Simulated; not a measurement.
# TlCs2Cl6Na, r2SCAN: a self-consistent calculation at fixed positions

Program: an electronic-structure code (development build), plane waves with its own PAW datasets. The cell is a known structure type with other elements put in, at an estimated volume. It was generated, and needn't be a real material.

## Input

Lengths are in Å, energies in eV and positions fractional. Keys for the starting density, mixing and convergence are left out.

```yaml
crystal:
  lattice:
    - [0.0, 5.327246, 5.327246]
    - [5.327246, 0.0, 5.327246]
    - [5.327246, 5.327246, 0.0]
  atoms:
    - { symbol: Tl, position: [0.5, 0.5, 0.5] }
    - { symbol: Cs, position: [0.25, 0.25, 0.25] }
    - { symbol: Cs, position: [0.75, 0.75, 0.75] }
    - { symbol: Cl, position: [0.73859, 0.26141, 0.26141] }
    - { symbol: Cl, position: [0.26141, 0.73859, 0.26141] }
    - { symbol: Cl, position: [0.26141, 0.73859, 0.73859] }
    - { symbol: Cl, position: [0.73859, 0.26141, 0.73859] }
    - { symbol: Cl, position: [0.26141, 0.26141, 0.73859] }
    - { symbol: Cl, position: [0.73859, 0.73859, 0.26141] }
    - { symbol: Na, position: [0.0, 0.0, 0.0] }
kpoints:
  mp_grid: { grid: [3, 3, 3], shift: [0.0, 0.0, 0.0] }
magnetization:
  spin_polarized: false
scf:
  occupations: { method: fermi_dirac }
  lower_state_search: "off"
hamiltonian:
  pseudopotentials: { kind: paw }
  xc: r2scan
basis:
  ecutwfc: 500
```

## Result

- Free energy: -30837.6912 eV per cell, -3083.7691 eV per atom (its zero depends on the PAW datasets)
- Energy extrapolated to zero smearing: -30837.6912 eV per cell
- Valence electrons: 82
- k-points at the start of the run: 4
- Spin: not polarised

Electrons near each atom are the smooth valence density's integral over a sphere (radii in Å: Tl 1.40, Cs 1.40, Cl 1.28, Na 1.40). The spheres may overlap, only waves up to 11 Å⁻¹ are summed, and the values aren't ionic charges.

| Atom | Electrons |
|---|---|
| Tl 1 | 11.23 |
| Cs 2 | 6.67 |
| Cs 3 | 6.67 |
| Cl 4 | 6.24 |
| Cl 5 | 6.24 |
| Cl 6 | 6.24 |
| Cl 7 | 6.24 |
| Cl 8 | 6.24 |
| Cl 9 | 6.24 |
| Na 10 | 8.24 |

Long-wave Fourier components of the smooth valence density, as its integral over the cell times exp(-iG·r), in electrons:

| h k l | d, Å | Re | Im |
|---|---|---|---|
| 0 0 1 | 6.151 | -5.28 | 0.00 |
| 0 1 0 | 6.151 | -5.28 | 0.00 |
| 1 0 0 | 6.151 | -5.28 | 0.00 |
| 1 1 1 | 6.151 | -5.28 | 0.00 |
| 0 1 1 | 5.327 | 17.4 | 0.00 |
| 1 0 1 | 5.327 | 17.4 | 0.00 |
| 1 1 0 | 5.327 | 17.4 | 0.00 |
| 0 1 -1 | 3.767 | 15.1 | 0.00 |
| 1 0 -1 | 3.767 | 15.1 | 0.00 |
| 1 1 2 | 3.767 | 15.1 | 0.00 |
| 1 2 1 | 3.767 | 15.1 | 0.00 |
| 1 -1 0 | 3.767 | 15.1 | 0.00 |
| 2 1 1 | 3.767 | 15.1 | 0.00 |
| 0 1 2 | 3.212 | 0.04 | 0.00 |

This state isn't known to be the ground state.
